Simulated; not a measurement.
# Tl3Pt3Cd, PBE: a self-consistent calculation at fixed positions

Program: an electronic-structure code (development build), plane waves with its own PAW datasets. The cell is a crystal's, with a point defect. It was generated, and needn't be a real material.

## Input

Lengths are in Å, energies in eV and positions fractional. Keys for the starting density, mixing and convergence are left out.

```yaml
crystal:
  lattice:
    - [3.049331, 4.979943, -0.248659]
    - [-3.072415, 4.99327, -0.202971]
    - [-0.037814, -0.21581, 4.819508]
  atoms:
    - { symbol: Tl, position: [0.493073, 0.497613, 0.990078] }
    - { symbol: Tl, position: [0.505012, 0.987267, 0.988834] }
    - { symbol: Tl, position: [0.014431, 0.489703, 2.1e-05] }
    - { symbol: Pt, position: [0.003843, 0.990518, 0.995929] }
    - { symbol: Pt, position: [0.332051, 0.331453, 0.501974] }
    - { symbol: Pt, position: [0.663823, 0.675308, 0.500639] }
    - { symbol: Cd, position: [0.958192, 0.17096, 0.506227] }
kpoints:
  mp_grid: { grid: [4, 4, 4], shift: [0.5, 0.0, 0.5] }
magnetization:
  spin_polarized: false
scf:
  occupations: { method: fermi_dirac, width: 0.0134 }
  lower_state_search: "off"
hamiltonian:
  pseudopotentials: { kind: paw }
  xc: pbe
basis:
  ecutwfc: 420
```

## Result

- Free energy: -80153.4690 eV per cell, -11450.4956 eV per atom (its zero depends on the PAW datasets)
- Energy extrapolated to zero smearing: -80153.4685 eV per cell
- Valence electrons: 113
- k-points at the start of the run: 32
- Spin: not polarised

Electrons near each atom are the smooth valence density's integral over a sphere (radii in Å: Tl 1.40, Pt 1.40, Cd 1.40). The spheres may overlap, only waves up to 11 Å⁻¹ are summed, and the values aren't ionic charges.

| Atom | Electrons |
|---|---|
| Tl 1 | 11.42 |
| Tl 2 | 11.39 |
| Tl 3 | 11.42 |
| Pt 4 | 16.99 |
| Pt 5 | 16.86 |
| Pt 6 | 16.84 |
| Cd 7 | 18.89 |

Long-wave Fourier components of the smooth valence density, as its integral over the cell times exp(-iG·r), in electrons:

| h k l | d, Å | Re | Im |
|---|---|---|---|
| 0 1 0 | 5.226 | -1.19 | -13.9 |
| 1 0 0 | 5.200 | 6.25 | 2.85 |
| 1 1 0 | 4.971 | 0.96 | -11.3 |
| 0 0 1 | 4.804 | -2.00 | 2.58 |
| 1 0 -1 | 3.640 | 2.80 | -4.57 |
| 1 1 -1 | 3.621 | 7.07 | 10.9 |
| 0 1 -1 | 3.598 | 8.62 | 13.0 |
| 0 1 1 | 3.478 | 9.50 | 13.9 |
| 1 0 1 | 3.427 | 2.48 | -4.98 |
| 1 1 1 | 3.309 | 7.12 | 11.5 |
| 1 -1 0 | 3.061 | 29.4 | 15.2 |
| 1 2 0 | 2.921 | 21.0 | -13.2 |
| 2 1 0 | 2.908 | 36.2 | -6.42 |
| 0 2 0 | 2.613 | 9.67 | -6.84 |

This state isn't known to be the ground state.
